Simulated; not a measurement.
# CdI2, PBEsol +U: a self-consistent calculation at fixed positions

Program: an electronic-structure code (development build), plane waves with its own PAW datasets. The cell matches entry 1539851 of the Crystallography Open Database, at 1.017 times its volume per atom.

## Input

Lengths are in Å, energies in eV and positions fractional. Keys for the starting density, mixing and convergence are left out.

```yaml
crystal:
  lattice:
    - [2.133896, 3.696014, 0.0]
    - [-2.133896, 3.696014, 0.0]
    - [0.0, 0.0, 6.897451]
  atoms:
    - { symbol: Cd, position: [0.0, 0.0, 0.0] }
    - { symbol: I, position: [0.3333, 0.3334, 0.2492] }
    - { symbol: I, position: [0.6667, 0.6666, 0.7508] }
kpoints:
  mp_grid: { grid: [5, 5, 3], shift: [0.0, 0.0, 0.5] }
magnetization:
  spin_polarized: false
scf:
  occupations: { method: fermi_dirac }
  lower_state_search: "off"
hamiltonian:
  pseudopotentials: { kind: paw }
  xc: pbesol
  hubbard:
    projectors: all-electron-ortho-atomic
    sites: [{ species: Cd, l: d, u_eff: 4.56 }]
basis:
  ecutwfc: 420
```

## Result

- Free energy: -23050.2981 eV per cell, -7683.4327 eV per atom (its zero depends on the PAW datasets)
- Energy extrapolated to zero smearing: -23050.2981 eV per cell
- Valence electrons: 54
- k-points at the start of the run: 24
- Spin: not polarised

Electrons near each atom are the smooth valence density's integral over a sphere (radii in Å: Cd 1.40, I 1.40). The spheres may overlap, only waves up to 11 Å⁻¹ are summed, and the values aren't ionic charges.

| Atom | Electrons |
|---|---|
| Cd 1 | 18.57 |
| I 2 | 15.07 |
| I 3 | 15.07 |

Eigenvalues of the Hubbard occupation matrices (for one spin):

- Cd 1 4d: 1.00 1.00 1.00 1.00 1.00

Long-wave Fourier components of the smooth valence density, as its integral over the cell times exp(-iG·r), in electrons:

| h k l | d, Å | Re | Im |
|---|---|---|---|
| 0 0 1 | 6.897 | 18.4 | 0.00 |
| 0 1 0 | 3.696 | 3.25 | 0.00 |
| 1 0 0 | 3.696 | 3.27 | 0.00 |
| 1 1 0 | 3.696 | 3.27 | 0.00 |
| 0 0 2 | 3.449 | -7.95 | 0.00 |
| 0 1 1 | 3.258 | -4.69 | 0.00 |
| 0 1 -1 | 3.258 | 32.8 | 0.00 |
| 1 0 1 | 3.258 | -4.70 | 0.00 |
| 1 0 -1 | 3.258 | 32.8 | 0.00 |
| 1 1 1 | 3.258 | 32.8 | 0.00 |
| 1 1 -1 | 3.258 | -4.70 | 0.00 |
| 0 1 2 | 2.522 | 20.1 | 0.00 |
| 0 1 -2 | 2.522 | 20.5 | 0.00 |
| 1 0 2 | 2.522 | 20.1 | 0.00 |

This state isn't known to be the ground state.
